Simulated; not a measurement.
# Li3LaBi2, r2SCAN: a self-consistent calculation at fixed positions

Program: an electronic-structure code (development build), plane waves with its own PAW datasets. The cell is strained, with displaced atoms. It was generated, and needn't be a real material.

## Input

Lengths are in Å, energies in eV and positions fractional. Keys for the starting density, mixing and convergence are left out.

```yaml
crystal:
  lattice:
    - [4.814098, 0.003188, -0.002066]
    - [-2.404288, 4.172945, -0.0019]
    - [-0.003315, -0.005434, 7.723974]
  atoms:
    - { symbol: Li, position: [0.339982, 0.707515, 0.625261] }
    - { symbol: Li, position: [0.629066, 0.29664, 0.360208] }
    - { symbol: Li, position: [0.985431, 0.998172, 0.474641] }
    - { symbol: La, position: [0.964719, 0.997365, 0.975026] }
    - { symbol: Bi, position: [0.353365, 0.649221, 0.247277] }
    - { symbol: Bi, position: [0.675341, 0.335684, 0.743402] }
kpoints:
  mp_grid: { grid: [4, 4, 3], shift: [0.0, 0.0, 0.0] }
magnetization:
  spin_polarized: false
scf:
  occupations: { method: fermi_dirac, width: 0.0124 }
  lower_state_search: "off"
hamiltonian:
  pseudopotentials: { kind: paw }
  xc: r2scan
basis:
  ecutwfc: 500
```

## Result

- Free energy: -31707.2017 eV per cell, -5284.5336 eV per atom (its zero depends on the PAW datasets)
- Energy extrapolated to zero smearing: -31707.2017 eV per cell
- Valence electrons: 50
- k-points at the start of the run: 26
- Spin: not polarised

Electrons near each atom are the smooth valence density's integral over a sphere (radii in Å: Li 1.40, La 1.40, Bi 1.40). The spheres may overlap, only waves up to 11 Å⁻¹ are summed, and the values aren't ionic charges.

| Atom | Electrons |
|---|---|
| Li 1 | 2.64 |
| Li 2 | 2.64 |
| Li 3 | 2.42 |
| La 4 | 8.11 |
| Bi 5 | 13.02 |
| Bi 6 | 13.05 |

Long-wave Fourier components of the smooth valence density, as its integral over the cell times exp(-iG·r), in electrons:

| h k l | d, Å | Re | Im |
|---|---|---|---|
| 0 0 1 | 7.724 | 2.44 | 0.80 |
| 0 1 0 | 4.175 | -4.72 | -0.41 |
| 1 0 0 | 4.173 | -5.85 | 2.31 |
| 1 -1 0 | 4.168 | -3.15 | 2.37 |
| 0 0 2 | 3.862 | -13.2 | 1.19 |
| 0 1 -1 | 3.675 | -9.08 | -0.95 |
| 1 0 -1 | 3.674 | 19.0 | -1.52 |
| 0 1 1 | 3.670 | 17.3 | 1.74 |
| 1 0 1 | 3.669 | -9.22 | 3.05 |
| 1 -1 -1 | 3.668 | -9.91 | 3.59 |
| 1 -1 1 | 3.668 | 19.7 | -0.68 |
| 0 1 -2 | 2.837 | 10.2 | -1.33 |
| 1 0 -2 | 2.836 | 15.8 | -1.89 |
| 1 -1 -2 | 2.833 | 8.85 | -2.08 |

This state isn't known to be the ground state.
